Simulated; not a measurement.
# Na2MgC2O6Al, PBE: a self-consistent calculation at fixed positions

Program: an electronic-structure code (development build), plane waves with its own PAW datasets. The cell is a crystal's, with a point defect. It was generated, and needn't be a real material.

## Input

Lengths are in Å, energies in eV and positions fractional. Keys for the starting density, mixing and convergence are left out.

```yaml
crystal:
  lattice:
    - [5.070805, 1.5e-05, -0.00042]
    - [-2.535389, 4.391613, 0.000553]
    - [-2.535863, 1.464301, 5.611646]
  atoms:
    - { symbol: Na, position: [0.201782, 0.797002, 0.605261] }
    - { symbol: Na, position: [0.778833, 0.178254, 0.413485] }
    - { symbol: Mg, position: [0.987947, 0.996599, 0.995935] }
    - { symbol: C, position: [0.405679, 0.585956, 0.235093] }
    - { symbol: C, position: [0.607403, 0.410918, 0.769135] }
    - { symbol: O, position: [0.698546, 0.700146, 0.227343] }
    - { symbol: O, position: [0.311704, 0.779418, 0.233239] }
    - { symbol: O, position: [0.189483, 0.271519, 0.231822] }
    - { symbol: O, position: [0.30886, 0.325123, 0.772917] }
    - { symbol: O, position: [0.673827, 0.2009, 0.770123] }
    - { symbol: O, position: [0.793572, 0.67601, 0.783489] }
    - { symbol: Al, position: [0.913482, 0.419504, 0.990926] }
kpoints:
  mp_grid: { grid: [4, 4, 3], shift: [0.5, 0.5, 0.5] }
magnetization:
  spin_polarized: false
scf:
  occupations: { method: fermi_dirac }
  lower_state_search: "off"
hamiltonian:
  pseudopotentials: { kind: paw }
  xc: pbe
basis:
  ecutwfc: 420
```

## Result

- Free energy: -9333.4729 eV per cell, -777.7894 eV per atom (its zero depends on the PAW datasets)
- Energy extrapolated to zero smearing: -9333.3866 eV per cell
- Valence electrons: 75
- k-points at the start of the run: 24
- Spin: not polarised

Electrons near each atom are the smooth valence density's integral over a sphere (radii in Å: Na 1.40, Mg 1.40, C 1.06, O 0.95, Al 1.40). The spheres may overlap, only waves up to 11 Å⁻¹ are summed, and the values aren't ionic charges.

| Atom | Electrons |
|---|---|
| Na 1 | 8.34 |
| Na 2 | 8.38 |
| Mg 3 | 9.61 |
| C 4 | 5.55 |
| C 5 | 6.54 |
| O 6 | 5.93 |
| O 7 | 5.97 |
| O 8 | 5.91 |
| O 9 | 5.88 |
| O 10 | 6.12 |
| O 11 | 6.29 |
| Al 12 | 5.35 |

Long-wave Fourier components of the smooth valence density, as its integral over the cell times exp(-iG·r), in electrons:

| h k l | d, Å | Re | Im |
|---|---|---|---|
| 0 0 1 | 5.611 | 2.83 | 0.96 |
| 1 -1 -1 | 4.250 | 1.22 | 0.87 |
| 0 1 0 | 4.249 | 3.03 | -0.30 |
| 1 0 0 | 4.249 | 3.58 | 1.79 |
| 0 1 1 | 3.894 | 5.87 | -1.99 |
| 1 0 -1 | 3.893 | 8.92 | 1.37 |
| 1 -1 0 | 3.893 | 5.07 | 0.19 |
| 1 -1 -2 | 3.039 | -1.38 | 0.17 |
| 1 0 1 | 3.038 | 0.96 | 0.75 |
| 0 1 -1 | 3.038 | -2.23 | 1.88 |
| 0 0 2 | 2.806 | -16.4 | 0.94 |
| 0 1 2 | 2.672 | 27.3 | -0.80 |
| 1 0 -2 | 2.672 | 28.1 | 2.76 |
| 1 -1 1 | 2.672 | 29.5 | -1.60 |

This state isn't known to be the ground state.
